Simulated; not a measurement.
# Mg2Na2Ge2, PBE: a self-consistent calculation at fixed positions

Program: an electronic-structure code (development build), plane waves with its own PAW datasets. The cell is a known structure type with other elements put in, then strained and with its atoms displaced. It was generated, and needn't be a real material.

## Input

Lengths are in Å, energies in eV and positions fractional. Keys for the starting density, mixing and convergence are left out.

```yaml
crystal:
  lattice:
    - [4.303026, 0.003415, 0.010903]
    - [0.003415, 4.297521, -0.01054]
    - [0.017902, -0.017306, 7.070242]
  atoms:
    - { symbol: Mg, position: [0.982793, 0.898807, 0.01523] }
    - { symbol: Mg, position: [0.628892, 0.469008, 0.024367] }
    - { symbol: Na, position: [0.493641, 0.976269, 0.650214] }
    - { symbol: Na, position: [0.979118, 0.541919, 0.340596] }
    - { symbol: Ge, position: [0.531609, 0.120087, 0.22728] }
    - { symbol: Ge, position: [0.038326, 0.412029, 0.832261] }
kpoints:
  mp_grid: { grid: [4, 4, 3], shift: [0.0, 0.0, 0.0] }
magnetization:
  spin_polarized: false
scf:
  occupations: { method: fermi_dirac }
  lower_state_search: "off"
hamiltonian:
  pseudopotentials: { kind: paw }
  xc: pbe
basis:
  ecutwfc: 420
```

## Result

- Free energy: -15407.7580 eV per cell, -2567.9597 eV per atom (its zero depends on the PAW datasets)
- Energy extrapolated to zero smearing: -15407.7129 eV per cell
- Valence electrons: 66
- k-points at the start of the run: 26
- Spin: not polarised

Electrons near each atom are the smooth valence density's integral over a sphere (radii in Å: Mg 1.40, Na 1.40, Ge 1.40). The spheres may overlap, only waves up to 11 Å⁻¹ are summed, and the values aren't ionic charges.

| Atom | Electrons |
|---|---|
| Mg 1 | 9.31 |
| Mg 2 | 9.68 |
| Na 3 | 8.25 |
| Na 4 | 8.36 |
| Ge 5 | 13.06 |
| Ge 6 | 13.10 |

Long-wave Fourier components of the smooth valence density, as its integral over the cell times exp(-iG·r), in electrons:

| h k l | d, Å | Re | Im |
|---|---|---|---|
| 0 0 1 | 7.070 | 17.2 | -4.12 |
| 1 0 0 | 4.303 | 2.33 | 7.04 |
| 0 1 0 | 4.298 | -2.69 | -7.68 |
| 1 0 1 | 3.684 | 12.8 | 13.1 |
| 0 1 -1 | 3.680 | -3.72 | 1.29 |
| 1 0 -1 | 3.667 | 0.15 | -2.79 |
| 0 1 1 | 3.664 | -6.66 | -6.02 |
| 0 0 2 | 3.535 | -6.08 | 2.11 |
| 1 1 0 | 3.043 | -17.0 | 5.30 |
| 1 -1 0 | 3.038 | -17.9 | -9.66 |
| 1 -1 1 | 2.799 | -2.36 | -4.88 |
| 1 1 1 | 2.795 | 24.0 | -2.79 |
| 1 1 -1 | 2.795 | 1.03 | 4.12 |
| 1 -1 -1 | 2.784 | 26.4 | -6.52 |

This state isn't known to be the ground state.
